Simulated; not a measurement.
# F6Sc2, Hartree-Fock: a self-consistent calculation at fixed positions

Program: an electronic-structure code (development build), plane waves with its own PAW datasets. The cell is a known structure type with other elements put in, at an estimated volume. It was generated, and needn't be a real material.

## Input

Lengths are in Å, energies in eV and positions fractional. Keys for the starting density, mixing and convergence are left out.

```yaml
crystal:
  lattice:
    - [5.602143, 0.0, 0.0]
    - [-2.801071, 4.851599, 0.0]
    - [-2.801071, 1.617196, 4.68825]
  atoms:
    - { symbol: F, position: [0.8103, 0.75, 0.75] }
    - { symbol: F, position: [0.25, 0.3103, 0.75] }
    - { symbol: F, position: [0.6897, 0.1897, 0.75] }
    - { symbol: F, position: [0.1897, 0.25, 0.25] }
    - { symbol: F, position: [0.75, 0.6897, 0.25] }
    - { symbol: F, position: [0.3103, 0.8103, 0.25] }
    - { symbol: Sc, position: [0.0, 0.0, 0.0] }
    - { symbol: Sc, position: [0.5, 0.5, 0.5] }
kpoints:
  mp_grid: { grid: [2, 2, 2], shift: [0, 0, 0] }
magnetization:
  spin_polarized: false
scf:
  occupations: { method: fermi_dirac }
hamiltonian:
  pseudopotentials: { kind: paw }
  xc: hf
basis:
  ecutwfc: 420
```

## Result

The hybrid ran on the mesh above. Its free energy and density were then corrected to a 4×4×4 mesh, by adding the change that a PBE run showed between the two meshes.

- Free energy: -9046.9339 eV per cell, -1130.8667 eV per atom (its zero depends on the PAW datasets)
- Valence electrons: 64
- k-points at the start of the run: 4
- Spin: not polarised

Electrons near each atom are the smooth valence density's integral over a sphere (radii in Å: F 0.96, Sc 1.40). The spheres may overlap, only waves up to 11 Å⁻¹ are summed, and the values aren't ionic charges.

| Atom | Electrons |
|---|---|
| F 1 | 6.89 |
| F 2 | 6.89 |
| F 3 | 6.89 |
| F 4 | 6.89 |
| F 5 | 6.89 |
| F 6 | 6.89 |
| Sc 7 | 9.77 |
| Sc 8 | 9.77 |

Long-wave Fourier components of the smooth valence density, as its integral over the cell times exp(-iG·r), in electrons:

| h k l | d, Å | Re | Im |
|---|---|---|---|
| 0 1 1 | 3.994 | 25.3 | 0.00 |
| 1 0 -1 | 3.994 | 25.3 | 0.00 |
| 1 -1 0 | 3.994 | 25.3 | 0.00 |
| 1 -1 -2 | 2.847 | 2.26 | 0.00 |
| 0 1 -1 | 2.847 | 2.26 | 0.00 |
| 1 0 1 | 2.847 | 2.26 | 0.00 |
| 1 -2 -1 | 2.801 | -0.74 | 0.00 |
| 1 1 0 | 2.801 | -0.74 | 0.00 |
| 2 -1 -1 | 2.801 | -0.74 | 0.00 |
| 1 -2 -2 | 2.405 | 13.8 | 0.00 |
| 1 1 1 | 2.405 | -13.8 | 0.00 |
| 1 1 -1 | 2.405 | 13.8 | 0.00 |
| 1 -2 0 | 2.405 | -13.8 | 0.00 |
| 2 -1 0 | 2.405 | 13.8 | 0.00 |

This state isn't known to be the ground state.
